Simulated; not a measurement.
# O9Pr3Cr3, a composed functional: a self-consistent calculation at fixed positions

Program: an electronic-structure code (development build), plane waves with its own PAW datasets. The cell is a slab in vacuum. It was generated, and needn't be a real material.

## Input

Lengths are in Å, energies in eV and positions fractional. Keys for the starting density, mixing and convergence are left out.

```yaml
crystal:
  lattice:
    - [3.786536, 0.0, 0.0]
    - [0.025971, 3.785768, 0.0]
    - [0.0, 0.0, 20.714896]
  atoms:
    - { symbol: O, position: [0.479818, 0.99852, 0.047121] }
    - { symbol: O, position: [0.485106, 0.022552, 0.231509] }
    - { symbol: O, position: [0.438933, 0.997629, 0.411982] }
    - { symbol: O, position: [0.455055, 0.485085, 0.136149] }
    - { symbol: O, position: [0.471406, 0.457803, 0.321628] }
    - { symbol: O, position: [0.505616, 0.488515, 0.504182] }
    - { symbol: O, position: [0.029673, 0.544713, 0.050386] }
    - { symbol: O, position: [0.001285, 0.500808, 0.22288] }
    - { symbol: O, position: [0.012701, 0.463867, 0.413127] }
    - { symbol: Pr, position: [0.034994, 0.976661, 0.13849] }
    - { symbol: Pr, position: [0.991614, 0.972644, 0.322611] }
    - { symbol: Pr, position: [0.009926, 0.972696, 0.502678] }
    - { symbol: Cr, position: [0.495475, 0.515303, 0.052798] }
    - { symbol: Cr, position: [0.491233, 0.491496, 0.227623] }
    - { symbol: Cr, position: [0.46046, 0.499898, 0.412406] }
kpoints:
  mp_grid: { grid: [5, 5, 1], shift: [0.5, 0.5, 0.0] }
magnetization:
  spin_polarized: false
scf:
  occupations: { method: fermi_dirac }
  lower_state_search: standard
hamiltonian:
  pseudopotentials: { kind: paw }
  xc: { exchange: r2scan, correlation: pbesol }
basis:
  ecutwfc: 500
```

## Result

- Free energy: -36175.3180 eV per cell, -2411.6879 eV per atom (its zero depends on the PAW datasets)
- Energy extrapolated to zero smearing: -36174.7617 eV per cell
- Valence electrons: 135
- k-points at the start of the run: 13
- Spin: not polarised

Electrons near each atom are the smooth valence density's integral over a sphere (radii in Å: O 0.95, Pr 1.40, Cr 1.40). The spheres may overlap, only waves up to 11 Å⁻¹ are summed, and the values aren't ionic charges.

| Atom | Electrons |
|---|---|
| O 1 | 5.75 |
| O 2 | 5.84 |
| O 3 | 5.84 |
| O 4 | 5.90 |
| O 5 | 5.81 |
| O 6 | 5.70 |
| O 7 | 5.78 |
| O 8 | 5.83 |
| O 9 | 5.87 |
| Pr 10 | 10.39 |
| Pr 11 | 10.34 |
| Pr 12 | 10.37 |
| Cr 13 | 15.02 |
| Cr 14 | 15.05 |
| Cr 15 | 15.34 |

Long-wave Fourier components of the smooth valence density, as its integral over the cell times exp(-iG·r), in electrons:

| h k l | d, Å | Re | Im |
|---|---|---|---|
| 0 0 1 | 20.715 | -8.58 | -77.8 |
| 0 0 2 | 10.357 | 11.5 | -3.76 |
| 0 0 3 | 6.905 | -8.60 | -26.1 |
| 0 0 4 | 5.179 | 9.70 | -1.98 |
| 0 0 5 | 4.143 | 4.74 | -23.8 |
| 1 0 0 | 3.786 | -24.1 | -11.8 |
| 0 1 0 | 3.786 | -24.6 | 1.59 |
| 1 0 1 | 3.725 | -11.3 | 15.8 |
| 1 0 -1 | 3.725 | 2.66 | -14.3 |
| 0 1 1 | 3.724 | -4.69 | 18.0 |
| 0 1 -1 | 3.724 | -3.46 | -12.9 |
| 1 0 2 | 3.556 | -1.70 | -2.44 |
| 1 0 -2 | 3.556 | -2.64 | -1.78 |
| 0 1 2 | 3.556 | 0.34 | 4.05 |

This state isn't known to be the ground state.
